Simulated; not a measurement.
# As6Be2, r2SCAN: a self-consistent calculation at fixed positions

Program: an electronic-structure code (development build), plane waves with its own PAW datasets. The cell is a known structure type with other elements put in, at an estimated volume. It was generated, and needn't be a real material.

## Input

Lengths are in Å, energies in eV and positions fractional. Keys for the starting density, mixing and convergence are left out.

```yaml
crystal:
  lattice:
    - [0.0, 4.185939, 0.0]
    - [4.185939, 0.0, 0.0]
    - [2.092969, 2.092969, -9.04478]
  atoms:
    - { symbol: As, position: [0.5, 0.0, 0.0] }
    - { symbol: As, position: [0.0, 0.5, 0.0] }
    - { symbol: As, position: [0.75, 0.25, 0.5] }
    - { symbol: As, position: [0.25, 0.75, 0.5] }
    - { symbol: As, position: [0.37498, 0.37498, 0.25004] }
    - { symbol: As, position: [0.62502, 0.62502, 0.74996] }
    - { symbol: Be, position: [0.11886, 0.11886, 0.76228] }
    - { symbol: Be, position: [0.88114, 0.88114, 0.23772] }
kpoints:
  mp_grid: { grid: [5, 5, 2], shift: [0.0, 0.0, 0.5] }
magnetization:
  spin_polarized: false
scf:
  occupations: { method: fermi_dirac }
  lower_state_search: "off"
hamiltonian:
  pseudopotentials: { kind: paw }
  xc: r2scan
basis:
  ecutwfc: 500
```

## Result

- Free energy: -29367.1432 eV per cell, -3670.8929 eV per atom (its zero depends on the PAW datasets)
- Energy extrapolated to zero smearing: -29367.0666 eV per cell
- Valence electrons: 94
- k-points at the start of the run: 15
- Spin: not polarised

Electrons near each atom are the smooth valence density's integral over a sphere (radii in Å: As 1.40, Be 1.31). The spheres may overlap, only waves up to 11 Å⁻¹ are summed, and the values aren't ionic charges.

| Atom | Electrons |
|---|---|
| As 1 | 13.74 |
| As 2 | 13.74 |
| As 3 | 13.71 |
| As 4 | 13.71 |
| As 5 | 13.71 |
| As 6 | 13.71 |
| Be 7 | 1.14 |
| Be 8 | 1.14 |

Long-wave Fourier components of the smooth valence density, as its integral over the cell times exp(-iG·r), in electrons:

| h k l | d, Å | Re | Im |
|---|---|---|---|
| 0 0 1 | 9.045 | 0.24 | 0.00 |
| 0 0 2 | 4.522 | 22.5 | 0.00 |
| 0 1 0 | 4.078 | -15.4 | 0.00 |
| 0 1 1 | 4.078 | -15.4 | 0.00 |
| 1 0 0 | 4.078 | -15.4 | 0.00 |
| 1 0 1 | 4.078 | -15.4 | 0.00 |
| 0 1 -1 | 3.439 | 14.6 | 0.00 |
| 1 0 -1 | 3.439 | 14.6 | 0.00 |
| 0 1 2 | 3.439 | 14.6 | 0.00 |
| 1 0 2 | 3.439 | 14.6 | 0.00 |
| 0 0 3 | 3.015 | -0.20 | 0.00 |
| 1 1 1 | 2.960 | -19.2 | 0.00 |
| 1 -1 0 | 2.960 | -19.2 | 0.00 |
| 1 -1 1 | 2.813 | 0.03 | 0.00 |

This state isn't known to be the ground state.
